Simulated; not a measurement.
# YRu2Ga2, PBEsol: a self-consistent calculation at fixed positions

Program: an electronic-structure code (development build), plane waves with its own PAW datasets. The cell is a known structure type with other elements put in, at an estimated volume. It was generated, and needn't be a real material.

## Input

Lengths are in Å, energies in eV and positions fractional. Keys for the starting density, mixing and convergence are left out.

```yaml
crystal:
  lattice:
    - [0.0, 4.26656757, 0.0]
    - [4.26656757, 0.0, 0.0]
    - [2.13328378, 2.13328378, -4.89576752]
  atoms:
    - { symbol: "Y", position: [0.0, 0.0, 0.0] }
    - { symbol: Ru, position: [0.75, 0.25, 0.5] }
    - { symbol: Ru, position: [0.25, 0.75, 0.5] }
    - { symbol: Ga, position: [0.375, 0.375, 0.25] }
    - { symbol: Ga, position: [0.625, 0.625, 0.75] }
kpoints:
  mp_grid: { grid: [5, 5, 4], shift: [0.5, 0.5, 0.5] }
magnetization:
  spin_polarized: false
scf:
  occupations: { method: fermi_dirac, width: 0.0241 }
  lower_state_search: "off"
hamiltonian:
  pseudopotentials: { kind: paw }
  xc: pbesol
basis:
  ecutwfc: 420
```

## Result

- Free energy: -22916.3155 eV per cell, -4583.2631 eV per atom (its zero depends on the PAW datasets)
- Energy extrapolated to zero smearing: -22916.3118 eV per cell
- Valence electrons: 69
- k-points at the start of the run: 30
- Spin: not polarised

Electrons near each atom are the smooth valence density's integral over a sphere (radii in Å: Y 1.40, Ru 1.40, Ga 1.40). The spheres may overlap, only waves up to 11 Å⁻¹ are summed, and the values aren't ionic charges.

| Atom | Electrons |
|---|---|
| Y 1 | 8.75 |
| Ru 2 | 15.26 |
| Ru 3 | 15.26 |
| Ga 4 | 12.62 |
| Ga 5 | 12.62 |

Long-wave Fourier components of the smooth valence density, as its integral over the cell times exp(-iG·r), in electrons:

| h k l | d, Å | Re | Im |
|---|---|---|---|
| 0 0 1 | 4.896 | -18.4 | 0.00 |
| 0 1 0 | 3.911 | -7.83 | 0.00 |
| 1 0 0 | 3.911 | -7.83 | 0.00 |
| 0 1 1 | 3.911 | -7.83 | 0.00 |
| 1 0 1 | 3.911 | -7.83 | 0.00 |
| 1 1 1 | 3.017 | 4.06 | 0.00 |
| 1 -1 0 | 3.017 | 4.06 | 0.00 |
| 0 1 2 | 2.592 | 16.1 | 0.00 |
| 0 1 -1 | 2.592 | 16.1 | 0.00 |
| 1 0 2 | 2.592 | 16.1 | 0.00 |
| 1 0 -1 | 2.592 | 16.1 | 0.00 |
| 1 1 0 | 2.568 | 20.6 | 0.00 |
| 1 1 2 | 2.568 | 20.6 | 0.00 |
| 1 -1 1 | 2.568 | 20.7 | 0.00 |

This state isn't known to be the ground state.
